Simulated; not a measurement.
# Sr2Cr2O8, r2SCAN +U: a self-consistent calculation at fixed positions

Program: an electronic-structure code (development build), plane waves with its own PAW datasets. The cell is a slab in vacuum. It was generated, and needn't be a real material.

## Input

Lengths are in Å, energies in eV and positions fractional. Keys for the starting density, mixing and convergence are left out.

```yaml
crystal:
  lattice:
    - [4.826008, 0.0, 0.0]
    - [0.038304, -5.107885, 0.0]
    - [0.0, 0.0, 16.164261]
  atoms:
    - { symbol: Sr, position: [0.732986, 0.985756, 0.087906] }
    - { symbol: Sr, position: [0.698033, 0.468746, 0.263357] }
    - { symbol: Cr, position: [0.229909, 0.49021, 0.089862] }
    - { symbol: Cr, position: [0.206573, 0.973717, 0.263379] }
    - { symbol: O, position: [0.46431, 0.348748, 0.146896] }
    - { symbol: O, position: [0.331209, 0.20538, 0.321137] }
    - { symbol: O, position: [0.990381, 0.615543, 0.143913] }
    - { symbol: O, position: [0.053965, 0.724504, 0.320663] }
    - { symbol: O, position: [0.975476, 0.11424, 0.207588] }
    - { symbol: O, position: [0.10701, 0.255939, 0.032644] }
    - { symbol: O, position: [0.449196, 0.842369, 0.209401] }
    - { symbol: O, position: [0.387214, 0.734568, 0.030839] }
kpoints:
  mp_grid: { grid: [4, 4, 1], shift: [0.0, 0.0, 0.0] }
magnetization:
  spin_polarized: false
scf:
  occupations: { method: fermi_dirac, width: 0.1467 }
  lower_state_search: "off"
hamiltonian:
  pseudopotentials: { kind: paw }
  xc: r2scan
  hubbard:
    projectors: all-electron-ortho-atomic
    sites: [{ species: Cr, l: d, u_eff: 4.72 }]
basis:
  ecutwfc: 500
```

## Result

- Free energy: -18419.6477 eV per cell, -1534.9706 eV per atom (its zero depends on the PAW datasets)
- Energy extrapolated to zero smearing: -18419.6475 eV per cell
- Valence electrons: 96
- k-points at the start of the run: 10
- Spin: not polarised

Electrons near each atom are the smooth valence density's integral over a sphere (radii in Å: Sr 1.40, Cr 1.40, O 0.95). The spheres may overlap, only waves up to 11 Å⁻¹ are summed, and the values aren't ionic charges.

| Atom | Electrons |
|---|---|
| Sr 1 | 8.17 |
| Sr 2 | 8.20 |
| Cr 3 | 16.93 |
| Cr 4 | 16.96 |
| O 5 | 5.84 |
| O 6 | 5.73 |
| O 7 | 5.86 |
| O 8 | 5.64 |
| O 9 | 5.86 |
| O 10 | 5.73 |
| O 11 | 5.84 |
| O 12 | 5.65 |

Eigenvalues of the Hubbard occupation matrices (for one spin):

- Cr 3 3d: 0.40 0.42 0.44 0.44 0.46
- Cr 4 3d: 0.40 0.42 0.44 0.44 0.46

Long-wave Fourier components of the smooth valence density, as the integral over the cell of the density times exp(-iG·r), in electrons:

| h k l | d, Å | Re | Im |
|---|---|---|---|
| 0 0 1 | 16.164 | 34.7 | -69.7 |
| 0 0 2 | 8.082 | -21.5 | -28.3 |
| 0 0 3 | 5.388 | 4.54 | -0.60 |
| 0 1 0 | 5.108 | -0.29 | 0.80 |
| 0 1 1 | 4.870 | -6.92 | -3.93 |
| 0 1 -1 | 4.870 | -8.58 | 3.14 |
| 1 0 0 | 4.826 | 4.49 | -24.3 |
| 1 0 1 | 4.624 | -15.9 | -11.8 |
| 1 0 -1 | 4.624 | 15.3 | -4.23 |
| 0 1 2 | 4.318 | -12.2 | 7.84 |
| 0 1 -2 | 4.318 | -10.6 | -10.1 |
| 1 0 2 | 4.143 | -4.08 | 2.20 |
| 1 0 -2 | 4.143 | 0.04 | 0.30 |
| 0 0 4 | 4.041 | 6.70 | -22.2 |

This state isn't known to be the ground state. Spin polarisation was switched off, and a magnetic state may lie much lower.
